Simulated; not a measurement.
# Ir2In2S4Se, a composed functional: a self-consistent calculation at fixed positions

Program: an electronic-structure code (development build), plane waves with its own PAW datasets. The cell is a crystal's, with a point defect. It was generated, and needn't be a real material.

## Input

Lengths are in Å, energies in eV and positions fractional. Keys for the starting density, mixing and convergence are left out.

```yaml
crystal:
  lattice:
    - [0.098297, 5.756637, -0.198984]
    - [5.597933, 0.098297, 0.105367]
    - [2.7425, 3.12692, -6.049226]
  atoms:
    - { symbol: Ir, position: [0.974743, 0.948229, 0.004991] }
    - { symbol: Ir, position: [0.743075, 0.21476, 0.513345] }
    - { symbol: In, position: [0.513511, 0.499744, 0.023721] }
    - { symbol: In, position: [0.232851, 0.767074, 0.486197] }
    - { symbol: S, position: [0.381141, 0.304151, 0.785236] }
    - { symbol: S, position: [0.65196, 0.13905, 0.304904] }
    - { symbol: S, position: [0.824053, 0.924907, 0.78674] }
    - { symbol: S, position: [0.072924, 0.656518, 0.220657] }
    - { symbol: Se, position: [0.181213, 0.383667, 0.44664] }
kpoints:
  mp_grid: { grid: [4, 4, 3], shift: [0.0, 0.5, 0.0] }
magnetization:
  spin_polarized: false
scf:
  occupations: { method: methfessel_paxton, width: 0.0957 }
  lower_state_search: "off"
hamiltonian:
  pseudopotentials: { kind: paw }
  xc: { exchange: r2scan, correlation: pbe }
basis:
  ecutwfc: 500
```

## Result

- Free energy: -44213.1614 eV per cell, -4912.5735 eV per atom (its zero depends on the PAW datasets)
- Energy extrapolated to zero smearing: -44213.1618 eV per cell
- Valence electrons: 100
- k-points at the start of the run: 24
- Spin: not polarised

Electrons near each atom are the smooth valence density's integral over a sphere (radii in Å: Ir 1.40, In 1.40, S 1.32, Se 1.40). The spheres may overlap, only waves up to 11 Å⁻¹ are summed, and the values aren't ionic charges.

| Atom | Electrons |
|---|---|
| Ir 1 | 16.21 |
| Ir 2 | 16.47 |
| In 3 | 11.42 |
| In 4 | 11.47 |
| S 5 | 5.36 |
| S 6 | 5.82 |
| S 7 | 5.72 |
| S 8 | 5.99 |
| Se 9 | 15.63 |

Long-wave Fourier components of the smooth valence density, as its integral over the cell times exp(-iG·r), in electrons:

| h k l | d, Å | Re | Im |
|---|---|---|---|
| 0 0 1 | 5.989 | -12.0 | -6.36 |
| 1 0 1 | 5.324 | -6.36 | 6.13 |
| 0 1 0 | 5.143 | -0.26 | -9.94 |
| 1 0 0 | 5.046 | 9.74 | -3.16 |
| 0 1 1 | 4.995 | 9.26 | 24.3 |
| 1 1 1 | 4.082 | 10.7 | -1.48 |
| 1 -1 0 | 3.936 | 3.33 | 8.28 |
| 1 -1 1 | 3.407 | 38.1 | -5.72 |
| 1 1 2 | 3.406 | 23.3 | -9.51 |
| 1 0 2 | 3.389 | 14.6 | -1.84 |
| 1 1 0 | 3.341 | 25.1 | 23.9 |
| 0 1 -1 | 3.310 | 5.69 | 8.93 |
| 0 1 2 | 3.192 | 2.29 | -5.43 |
| 1 -1 -1 | 3.183 | 33.0 | -20.0 |

This state isn't known to be the ground state.
